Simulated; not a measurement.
# Na2Al2H8, a composed functional: a self-consistent calculation at fixed positions

Program: an electronic-structure code (development build), plane waves with its own PAW datasets. The cell matches entry 1533929 of the Crystallography Open Database, at 1.003 times its volume per atom.

## Input

Lengths are in Å, energies in eV and positions fractional. Keys for the starting density, mixing and convergence are left out.

```yaml
crystal:
  lattice:
    - [-2.41736801, 2.41736801, 5.28517726]
    - [2.41736801, -2.41736801, 5.28517726]
    - [2.41736801, 2.41736801, -5.28517726]
  atoms:
    - { symbol: Na, position: [0.375, 0.125, 0.25] }
    - { symbol: Na, position: [0.625, 0.875, 0.75] }
    - { symbol: Al, position: [0.875, 0.625, 0.25] }
    - { symbol: Al, position: [0.125, 0.375, 0.75] }
    - { symbol: H, position: [0.6367, 0.3026, 0.8593] }
    - { symbol: H, position: [0.8026, 0.4433, 0.6659] }
    - { symbol: H, position: [0.9433, 0.7774, 0.6407] }
    - { symbol: H, position: [0.2774, 0.1367, 0.8341] }
    - { symbol: H, position: [0.3633, 0.6974, 0.1407] }
    - { symbol: H, position: [0.1974, 0.5567, 0.3341] }
    - { symbol: H, position: [0.0567, 0.2226, 0.3593] }
    - { symbol: H, position: [0.7226, 0.8633, 0.1659] }
kpoints:
  mp_grid: { grid: [4, 4, 5], shift: [0.5, 0.5, 0.5] }
magnetization:
  spin_polarized: false
scf:
  occupations: { method: methfessel_paxton, width: 0.043 }
  lower_state_search: "off"
hamiltonian:
  pseudopotentials: { kind: paw }
  xc: { exchange: pbe, correlation: pbe }
basis:
  ecutwfc: 420
```

## Result

- Free energy: -4176.3257 eV per cell, -348.0271 eV per atom (its zero depends on the PAW datasets)
- Energy extrapolated to zero smearing: -4176.3257 eV per cell
- Valence electrons: 32
- k-points at the start of the run: 40
- Spin: not polarised

Electrons near each atom are the smooth valence density's integral over a sphere (radii in Å: Na 1.40, Al 1.40, H 0.66). The spheres may overlap, only waves up to 11 Å⁻¹ are summed, and the values aren't ionic charges.

| Atom | Electrons |
|---|---|
| Na 1 | 8.30 |
| Na 2 | 8.30 |
| Al 3 | 2.48 |
| Al 4 | 2.48 |
| H 5 | 0.71 |
| H 6 | 0.71 |
| H 7 | 0.71 |
| H 8 | 0.71 |
| H 9 | 0.71 |
| H 10 | 0.71 |
| H 11 | 0.71 |
| H 12 | 0.71 |

Long-wave Fourier components of the smooth valence density, as its integral over the cell times exp(-iG·r), in electrons:

| h k l | d, Å | Re | Im |
|---|---|---|---|
| 0 1 0 | 4.397 | 7.97 | 0.00 |
| 0 1 -1 | 4.397 | 7.97 | 0.00 |
| 1 0 0 | 4.397 | -7.97 | 0.00 |
| 1 0 -1 | 4.397 | 7.97 | 0.00 |
| 0 2 -1 | 2.870 | 14.0 | 0.00 |
| 1 1 0 | 2.870 | -14.0 | 0.00 |
| 1 1 -2 | 2.870 | 14.0 | 0.00 |
| 2 0 -1 | 2.870 | -14.0 | 0.00 |
| 1 2 -2 | 2.848 | 7.67 | 0.00 |
| 1 2 -1 | 2.848 | -7.67 | 0.00 |
| 2 1 -2 | 2.848 | -7.67 | 0.00 |
| 2 1 -1 | 2.848 | -7.67 | 0.00 |
| 2 2 -2 | 2.643 | -10.2 | 0.00 |
| 1 -1 1 | 2.417 | -8.88 | 0.00 |

This state isn't known to be the ground state.
